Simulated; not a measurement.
# La2B4C4, a composed functional: a self-consistent calculation at fixed positions

Program: an electronic-structure code (development build), plane waves with its own PAW datasets. The cell matches entry 1526157 of the Crystallography Open Database, at 1.047 times its volume per atom.

## Input

Lengths are in Å, energies in eV and positions fractional. Keys for the starting density, mixing and convergence are left out.

```yaml
crystal:
  lattice:
    - [5.485612, 0.0, 0.0]
    - [0.0, 5.485612, 0.0]
    - [0.0, 0.0, 4.019972]
  atoms:
    - { symbol: La, position: [0.0, 0.0, 0.0] }
    - { symbol: La, position: [0.5, 0.5, 0.0] }
    - { symbol: B, position: [0.3613, 0.8613, 0.5] }
    - { symbol: B, position: [0.1387, 0.3613, 0.5] }
    - { symbol: B, position: [0.6387, 0.1387, 0.5] }
    - { symbol: B, position: [0.8613, 0.6387, 0.5] }
    - { symbol: C, position: [0.1601, 0.6601, 0.5] }
    - { symbol: C, position: [0.3399, 0.1601, 0.5] }
    - { symbol: C, position: [0.8399, 0.3399, 0.5] }
    - { symbol: C, position: [0.6601, 0.8399, 0.5] }
kpoints:
  mp_grid: { grid: [2, 2, 3], shift: [0, 0, 0] }
magnetization:
  spin_polarized: false
scf:
  occupations: { method: fermi_dirac }
hamiltonian:
  pseudopotentials: { kind: paw }
  xc: { exchange: pbesol, correlation: pbesol, exx: { coeff: 0.447 } }
basis:
  ecutwfc: 420
```

## Result

The hybrid ran on the mesh above. Its free energy and density were then corrected to a 4×4×5 mesh, by adding the change that a PBEsol run showed between the two meshes.

- Free energy: -14043.5525 eV per cell, -1404.3552 eV per atom (its zero depends on the PAW datasets)
- Valence electrons: 50
- k-points at the start of the run: 6
- Spin: not polarised

Electrons near each atom are the smooth valence density's integral over a sphere (radii in Å: La 1.40, B 1.15, C 1.06). The spheres may overlap, only waves up to 11 Å⁻¹ are summed, and the values aren't ionic charges.

| Atom | Electrons |
|---|---|
| La 1 | 8.16 |
| La 2 | 8.16 |
| B 3 | 3.60 |
| B 4 | 3.60 |
| B 5 | 3.60 |
| B 6 | 3.60 |
| C 7 | 4.20 |
| C 8 | 4.20 |
| C 9 | 4.20 |
| C 10 | 4.20 |

Long-wave Fourier components of the smooth valence density, as its integral over the cell times exp(-iG·r), in electrons:

| h k l | d, Å | Re | Im |
|---|---|---|---|
| 0 0 1 | 4.020 | -7.96 | 0.00 |
| 1 1 0 | 3.879 | 4.92 | 0.00 |
| 1 -1 0 | 3.879 | 4.92 | 0.00 |
| 1 1 1 | 2.791 | 11.4 | 0.00 |
| 1 1 -1 | 2.791 | 11.4 | 0.00 |
| 1 -1 1 | 2.791 | 11.4 | 0.00 |
| 1 -1 -1 | 2.791 | 11.4 | 0.00 |
| 0 2 0 | 2.743 | 1.92 | 0.00 |
| 2 0 0 | 2.743 | 1.92 | 0.00 |
| 1 2 0 | 2.453 | -2.97 | 0.00 |
| 1 -2 0 | 2.453 | 2.97 | 0.00 |
| 2 1 0 | 2.453 | 2.97 | 0.00 |
| 2 -1 0 | 2.453 | -2.97 | 0.00 |
| 0 2 1 | 2.266 | 7.69 | 0.00 |

This state isn't known to be the ground state.
